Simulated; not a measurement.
# Rb2SbAgCl6, a composed functional: a self-consistent calculation at fixed positions

Program: an electronic-structure code (development build), plane waves with its own PAW datasets. The cell is a known structure type with other elements put in, at an estimated volume. It was generated, and needn't be a real material.

## Input

Lengths are in Å, energies in eV and positions fractional. Keys for the starting density, mixing and convergence are left out.

```yaml
crystal:
  lattice:
    - [0.0, 5.348954, 5.348954]
    - [5.348954, 0.0, 5.348954]
    - [5.348954, 5.348954, 0.0]
  atoms:
    - { symbol: Rb, position: [0.25, 0.25, 0.25] }
    - { symbol: Rb, position: [0.75, 0.75, 0.75] }
    - { symbol: Sb, position: [0.0, 0.0, 0.0] }
    - { symbol: Ag, position: [0.5, 0.5, 0.5] }
    - { symbol: Cl, position: [0.75373, 0.24627, 0.24627] }
    - { symbol: Cl, position: [0.24627, 0.75373, 0.24627] }
    - { symbol: Cl, position: [0.24627, 0.75373, 0.75373] }
    - { symbol: Cl, position: [0.75373, 0.24627, 0.75373] }
    - { symbol: Cl, position: [0.24627, 0.24627, 0.75373] }
    - { symbol: Cl, position: [0.75373, 0.75373, 0.24627] }
kpoints:
  mp_grid: { grid: [3, 3, 3], shift: [0.0, 0.0, 0.0] }
magnetization:
  spin_polarized: false
scf:
  occupations: { method: fermi_dirac }
  lower_state_search: "off"
hamiltonian:
  pseudopotentials: { kind: paw }
  xc: { exchange: r2scan, correlation: pbe }
basis:
  ecutwfc: 500
```

## Result

- Free energy: -27174.0605 eV per cell, -2717.4060 eV per atom (its zero depends on the PAW datasets)
- Energy extrapolated to zero smearing: -27174.0605 eV per cell
- Valence electrons: 94
- k-points at the start of the run: 4
- Spin: not polarised

Electrons near each atom are the smooth valence density's integral over a sphere (radii in Å: Rb 1.40, Sb 1.40, Ag 1.40, Cl 1.28). The spheres may overlap, only waves up to 11 Å⁻¹ are summed, and the values aren't ionic charges.

| Atom | Electrons |
|---|---|
| Rb 1 | 7.44 |
| Rb 2 | 7.44 |
| Sb 3 | 12.76 |
| Ag 4 | 17.87 |
| Cl 5 | 6.25 |
| Cl 6 | 6.25 |
| Cl 7 | 6.25 |
| Cl 8 | 6.25 |
| Cl 9 | 6.25 |
| Cl 10 | 6.25 |

Long-wave Fourier components of the smooth valence density, as its integral over the cell times exp(-iG·r), in electrons:

| h k l | d, Å | Re | Im |
|---|---|---|---|
| 0 0 1 | 6.176 | -3.50 | 0.00 |
| 0 1 0 | 6.176 | -3.50 | 0.00 |
| 1 0 0 | 6.176 | -3.50 | 0.00 |
| 1 1 1 | 6.176 | -3.50 | 0.00 |
| 0 1 1 | 5.349 | 26.6 | 0.00 |
| 1 0 1 | 5.349 | 26.6 | 0.00 |
| 1 1 0 | 5.349 | 26.6 | 0.00 |
| 1 2 1 | 3.782 | 26.1 | 0.00 |
| 2 1 1 | 3.782 | 26.1 | 0.00 |
| 0 1 -1 | 3.782 | 26.1 | 0.00 |
| 1 0 -1 | 3.782 | 26.1 | 0.00 |
| 1 1 2 | 3.782 | 26.1 | 0.00 |
| 1 -1 0 | 3.782 | 26.1 | 0.00 |
| 1 2 2 | 3.225 | -4.27 | 0.00 |

This state isn't known to be the ground state.
